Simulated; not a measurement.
# NCu3, a composed functional: a self-consistent calculation at fixed positions

Program: an electronic-structure code (development build), plane waves with its own PAW datasets. The cell matches entry 1536894 of the Crystallography Open Database, at 1.042 times its volume per atom.

## Input

Lengths are in Å, energies in eV and positions fractional. Keys for the starting density, mixing and convergence are left out.

```yaml
crystal:
  lattice:
    - [3.86676396, 0.0, 0.0]
    - [0.0, 3.86676396, 0.0]
    - [0.0, 0.0, 3.86676396]
  atoms:
    - { symbol: "N", position: [0.0, 0.0, 0.0] }
    - { symbol: Cu, position: [0.5, 0.0, 0.0], spin: 1.0 }
    - { symbol: Cu, position: [0.0, 0.5, 0.0], spin: 1.0 }
    - { symbol: Cu, position: [0.0, 0.0, 0.5], spin: 1.0 }
kpoints:
  mp_grid: { grid: [3, 3, 3], shift: [0, 0, 0] }
magnetization:
  spin_polarized: true
scf:
  occupations: { method: methfessel_paxton, width: 0.0773 }
hamiltonian:
  pseudopotentials: { kind: paw }
  xc: { preset: r2scan0, exx: 0.084 }
basis:
  ecutwfc: 500
```

## Result

The hybrid ran on the mesh above. Its free energy and density were then corrected to a 5×5×5 mesh, by adding the change that an r2SCAN run showed between the two meshes.

- Free energy: -20275.2156 eV per cell, -5068.8039 eV per atom (its zero depends on the PAW datasets)
- Valence electrons: 62
- k-points at the start of the run: 4
- Spin: collinear, with every site's spin moment under 0.01 μB

Electrons near each atom are the smooth valence density's integral over a sphere (radii in Å: N 1.02, Cu 1.40). The spheres may overlap, only waves up to 11 Å⁻¹ are summed, and the values aren't ionic charges.

| Atom | Electrons |
|---|---|
| N 1 | 5.03 |
| Cu 2 | 18.91 |
| Cu 3 | 18.91 |
| Cu 4 | 18.91 |

Long-wave Fourier components of the smooth valence density, as its integral over the cell times exp(-iG·r), in electrons:

| h k l | d, Å | Re | Im |
|---|---|---|---|
| 0 0 1 | 3.867 | 19.9 | 0.00 |
| 0 1 0 | 3.867 | 19.9 | 0.00 |
| 1 0 0 | 3.867 | 19.9 | 0.00 |
| 0 1 1 | 2.734 | -10.8 | 0.00 |
| 0 1 -1 | 2.734 | -10.8 | 0.00 |
| 1 0 1 | 2.734 | -10.8 | 0.00 |
| 1 0 -1 | 2.734 | -10.8 | 0.00 |
| 1 1 0 | 2.734 | -10.8 | 0.00 |
| 1 -1 0 | 2.734 | -10.8 | 0.00 |
| 1 1 1 | 2.232 | -34.7 | 0.00 |
| 1 1 -1 | 2.232 | -34.7 | 0.00 |
| 1 -1 1 | 2.232 | -34.7 | 0.00 |
| 1 -1 -1 | 2.232 | -34.7 | 0.00 |
| 0 0 2 | 1.933 | 35.3 | 0.00 |

This state isn't known to be the ground state.
